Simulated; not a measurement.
# Pb2Ti2O6, PBE +U: a self-consistent calculation at fixed positions

Program: an electronic-structure code (development build), plane waves with its own PAW datasets. The cell matches entry 2107521 of the Crystallography Open Database, at 1.036 times its volume per atom.

## Input

Lengths are in Å, energies in eV and positions fractional. Keys for the starting density, mixing and convergence are left out.

```yaml
crystal:
  lattice:
    - [3.94588775, 0.0, 4.19958955]
    - [0.0, 3.94588775, 0.0]
    - [3.94588775, 0.0, -4.19958955]
  atoms:
    - { symbol: Pb, position: [0.0, 0.0, 0.0] }
    - { symbol: Pb, position: [0.5, 0.0, 0.5] }
    - { symbol: Ti, position: [0.0191, 0.5, 0.4809] }
    - { symbol: Ti, position: [0.5191, 0.5, 0.9809] }
    - { symbol: O, position: [0.3065, 0.5, 0.1935] }
    - { symbol: O, position: [0.8065, 0.5, 0.6935] }
    - { symbol: O, position: [0.0575, 0.0, 0.4425] }
    - { symbol: O, position: [0.5575, 0.0, 0.9425] }
    - { symbol: O, position: [0.3075, 0.5, 0.6925] }
    - { symbol: O, position: [0.8075, 0.5, 0.1925] }
kpoints:
  mp_grid: { grid: [3, 5, 3], shift: [0.5, 0.0, 0.5] }
magnetization:
  spin_polarized: false
scf:
  occupations: { method: fermi_dirac }
hamiltonian:
  pseudopotentials: { kind: paw }
  xc: pbe
  hubbard:
    projectors: all-electron-ortho-atomic
    sites: [{ species: Ti, l: d, u_eff: 1.5 }]
basis:
  ecutwfc: 420
```

## Result

- Free energy: -32222.3414 eV per cell, -3222.2341 eV per atom (its zero depends on the PAW datasets)
- Energy extrapolated to zero smearing: -32222.3414 eV per cell
- Valence electrons: 88
- k-points at the start of the run: 12
- Spin: not polarised

Electrons near each atom are the smooth valence density's integral over a sphere (radii in Å: Pb 1.40, Ti 1.40, O 0.95). The spheres may overlap, only waves up to 11 Å⁻¹ are summed, and the values aren't ionic charges.

| Atom | Electrons |
|---|---|
| Pb 1 | 11.81 |
| Pb 2 | 11.81 |
| Ti 3 | 11.84 |
| Ti 4 | 11.84 |
| O 5 | 5.68 |
| O 6 | 5.68 |
| O 7 | 5.69 |
| O 8 | 5.69 |
| O 9 | 5.69 |
| O 10 | 5.69 |

Eigenvalues of the Hubbard occupation matrices (for one spin):

- Ti 3 3d: 0.16 0.20 0.20 0.28 0.29
- Ti 4 3d: 0.16 0.20 0.20 0.28 0.29

Long-wave Fourier components of the smooth valence density, as its integral over the cell times exp(-iG·r), in electrons:

| h k l | d, Å | Re | Im |
|---|---|---|---|
| 1 0 -1 | 4.200 | -5.51 | 11.1 |
| 0 1 0 | 3.946 | -8.63 | 0.00 |
| 1 0 1 | 3.946 | -8.63 | 0.00 |
| 1 1 -1 | 2.876 | 21.1 | 2.43 |
| 1 -1 -1 | 2.876 | 21.1 | 2.43 |
| 2 0 0 | 2.876 | 21.1 | 2.43 |
| 0 0 2 | 2.876 | 21.1 | -2.43 |
| 1 1 1 | 2.790 | 18.6 | 0.00 |
| 1 -1 1 | 2.790 | 18.6 | 0.00 |
| 0 1 2 | 2.324 | 16.3 | 11.8 |
| 0 1 -2 | 2.324 | 16.3 | -11.8 |
| 2 1 0 | 2.324 | 16.3 | -11.8 |
| 2 -1 0 | 2.324 | 16.3 | -11.8 |
| 2 0 -2 | 2.100 | 20.8 | -24.0 |

This state isn't known to be the ground state.
